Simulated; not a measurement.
# Yb2Au2Sb2, PBE: a self-consistent calculation at fixed positions

Program: an electronic-structure code (development build), plane waves with its own PAW datasets. The cell is strained, with displaced atoms. It was generated, and needn't be a real material.

## Input

Lengths are in Å, energies in eV and positions fractional. Keys for the starting density, mixing and convergence are left out.

```yaml
crystal:
  lattice:
    - [4.289409, -0.059448, -0.011719]
    - [-2.196188, 3.893444, 0.103726]
    - [-0.021045, 0.202939, 7.773582]
  atoms:
    - { symbol: Yb, position: [0.014859, 0.975547, 0.23538] }
    - { symbol: Yb, position: [0.973976, 0.966249, 0.746493] }
    - { symbol: Au, position: [0.411323, 0.690824, 0.07412] }
    - { symbol: Au, position: [0.631462, 0.293107, 0.561795] }
    - { symbol: Sb, position: [0.288546, 0.672291, 0.480954] }
    - { symbol: Sb, position: [0.712529, 0.352039, 0.004075] }
kpoints:
  mp_grid: { grid: [5, 5, 3], shift: [0.5, 0.5, 0.0] }
magnetization:
  spin_polarized: false
scf:
  occupations: { method: fermi_dirac }
  lower_state_search: "off"
hamiltonian:
  pseudopotentials: { kind: paw }
  xc: pbe
basis:
  ecutwfc: 420
```

## Result

- Free energy: -66860.2228 eV per cell, -11143.3705 eV per atom (its zero depends on the PAW datasets)
- Energy extrapolated to zero smearing: -66860.1500 eV per cell
- Valence electrons: 116
- k-points at the start of the run: 38
- Spin: not polarised

Electrons near each atom are the smooth valence density's integral over a sphere (radii in Å: Yb 1.40, Au 1.40, Sb 1.40). The spheres may overlap, only waves up to 11 Å⁻¹ are summed, and the values aren't ionic charges.

| Atom | Electrons |
|---|---|
| Yb 1 | 22.31 |
| Yb 2 | 22.16 |
| Au 3 | 18.26 |
| Au 4 | 18.18 |
| Sb 5 | 13.47 |
| Sb 6 | 13.49 |

Long-wave Fourier components of the smooth valence density, as the integral over the cell of the density times exp(-iG·r), in electrons:

| h k l | d, Å | Re | Im |
|---|---|---|---|
| 0 0 1 | 7.766 | 1.07 | -3.14 |
| 0 0 2 | 3.883 | 2.28 | -23.5 |
| 0 1 0 | 3.859 | 16.5 | 7.23 |
| 1 -1 0 | 3.792 | 12.0 | -4.70 |
| 1 0 0 | 3.706 | 10.5 | 4.17 |
| 0 1 1 | 3.529 | 9.15 | 7.58 |
| 1 -1 -1 | 3.447 | -0.70 | 7.15 |
| 0 1 -1 | 3.387 | -11.1 | 4.67 |
| 1 0 1 | 3.372 | -12.5 | 5.73 |
| 1 -1 1 | 3.369 | 13.3 | 7.19 |
| 1 0 -1 | 3.318 | 11.5 | 2.02 |
| 0 1 2 | 2.810 | -44.9 | -5.69 |
| 1 -1 -2 | 2.753 | -46.6 | 2.48 |
| 1 0 2 | 2.709 | -41.5 | 9.73 |

This state isn't known to be the ground state.
